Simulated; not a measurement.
# Tl3Y, revPBE: a self-consistent calculation at fixed positions

Program: an electronic-structure code (development build), plane waves with its own PAW datasets. The cell is disordered. It was generated, and needn't be a real material.

## Input

Lengths are in Å, energies in eV and positions fractional. Keys for the starting density, mixing and convergence are left out.

```yaml
crystal:
  lattice:
    - [4.824803, 0.283705, 0.308541]
    - [0.231162, 4.790785, -0.440472]
    - [0.192512, -0.68803, 4.799421]
  atoms:
    - { symbol: Tl, position: [0.573099, 0.204635, 0.575507] }
    - { symbol: Tl, position: [0.073077, 0.410796, 0.393903] }
    - { symbol: Tl, position: [0.512662, 0.679594, 0.170883] }
    - { symbol: "Y", position: [0.013248, 0.929455, 0.892135] }
kpoints:
  mp_grid: { grid: [4, 4, 4], shift: [0.5, 0.5, 0.0] }
magnetization:
  spin_polarized: false
scf:
  occupations: { method: fermi_dirac, width: 0.1473 }
  lower_state_search: "off"
hamiltonian:
  pseudopotentials: { kind: paw }
  xc: revpbe
basis:
  ecutwfc: 420
```

## Result

- Free energy: -38217.1819 eV per cell, -9554.2955 eV per atom (its zero depends on the PAW datasets)
- Energy extrapolated to zero smearing: -38217.1231 eV per cell
- Valence electrons: 50
- k-points at the start of the run: 32
- Spin: not polarised

Electrons near each atom are the smooth valence density's integral over a sphere (radii in Å: Tl 1.40, Y 1.40). The spheres may overlap, only waves up to 11 Å⁻¹ are summed, and the values aren't ionic charges.

| Atom | Electrons |
|---|---|
| Tl 1 | 11.43 |
| Tl 2 | 11.51 |
| Tl 3 | 11.40 |
| Y 4 | 8.84 |

Long-wave Fourier components of the smooth valence density, as its integral over the cell times exp(-iG·r), in electrons:

| h k l | d, Å | Re | Im |
|---|---|---|---|
| 1 0 0 | 4.783 | -2.09 | 0.15 |
| 0 0 1 | 4.688 | -5.75 | -5.38 |
| 0 1 0 | 4.651 | -2.81 | -2.45 |
| 0 1 -1 | 3.791 | 0.46 | 4.25 |
| 1 0 1 | 3.571 | -1.38 | 2.64 |
| 1 1 0 | 3.566 | 1.92 | 1.78 |
| 1 0 -1 | 3.162 | 4.15 | -3.16 |
| 1 -1 0 | 3.143 | -0.39 | 4.42 |
| 1 1 -1 | 2.978 | 19.5 | -12.7 |
| 1 -1 1 | 2.964 | 24.7 | 0.58 |
| 0 1 1 | 2.963 | 9.79 | 23.1 |
| 1 1 1 | 2.717 | -1.05 | -1.39 |
| 2 0 0 | 2.392 | 15.2 | -9.61 |
| 1 -1 -1 | 2.359 | -0.49 | 0.66 |

This state isn't known to be the ground state.
